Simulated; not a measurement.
# GaHSnBa, PBEsol: a self-consistent calculation at fixed positions

Program: an electronic-structure code (development build), plane waves with its own PAW datasets. The cell matches entry 4124025 of the Crystallography Open Database, at 1.033 times its volume per atom.

## Input

Lengths are in Å, energies in eV and positions fractional. Keys for the starting density, mixing and convergence are left out.

```yaml
crystal:
  lattice:
    - [4.640791, 0.0, 0.0]
    - [-2.320396, 4.019044, 0.0]
    - [0.0, 0.0, 5.484066]
  atoms:
    - { symbol: Ga, position: [0.6667, 0.3333, 0.5877] }
    - { symbol: H, position: [0.6667, 0.3333, 0.9092] }
    - { symbol: Sn, position: [0.3333, 0.6667, 0.4594] }
    - { symbol: Ba, position: [0.0, 0.0, 0.0] }
kpoints:
  mp_grid: { grid: [5, 5, 4], shift: [0.0, 0.0, 0.5] }
magnetization:
  spin_polarized: false
scf:
  occupations: { method: gaussian, width: 0.2432 }
  lower_state_search: "off"
hamiltonian:
  pseudopotentials: { kind: paw }
  xc: pbesol
basis:
  ecutwfc: 420
```

## Result

- Free energy: -15573.3225 eV per cell, -3893.3306 eV per atom (its zero depends on the PAW datasets)
- Energy extrapolated to zero smearing: -15573.3199 eV per cell
- Valence electrons: 38
- k-points at the start of the run: 30
- Spin: not polarised

Electrons near each atom are the smooth valence density's integral over a sphere (radii in Å: Ga 1.40, H 0.66, Sn 1.40, Ba 1.40). The spheres may overlap, only waves up to 11 Å⁻¹ are summed, and the values aren't ionic charges.

| Atom | Electrons |
|---|---|
| Ga 1 | 12.01 |
| H 2 | 0.63 |
| Sn 3 | 12.30 |
| Ba 4 | 7.33 |

Long-wave Fourier components of the smooth valence density, as its integral over the cell times exp(-iG·r), in electrons:

| h k l | d, Å | Re | Im |
|---|---|---|---|
| 0 0 1 | 5.484 | -13.4 | 3.53 |
| 0 1 0 | 4.019 | -5.52 | -0.94 |
| 1 0 0 | 4.019 | -5.52 | 0.94 |
| 1 -1 0 | 4.019 | -5.53 | -0.94 |
| 0 1 1 | 3.242 | 18.4 | -2.41 |
| 0 1 -1 | 3.242 | 5.23 | 0.69 |
| 1 0 1 | 3.242 | 5.23 | -0.69 |
| 1 0 -1 | 3.242 | 18.4 | 2.41 |
| 1 -1 1 | 3.242 | 18.4 | -2.41 |
| 1 -1 -1 | 3.242 | 5.24 | 0.69 |
| 0 0 2 | 2.742 | 13.5 | -3.45 |
| 1 1 0 | 2.320 | 16.3 | 0.00 |
| 1 -2 0 | 2.320 | 16.3 | 0.00 |
| 2 -1 0 | 2.320 | 16.3 | 0.00 |

This state isn't known to be the ground state.
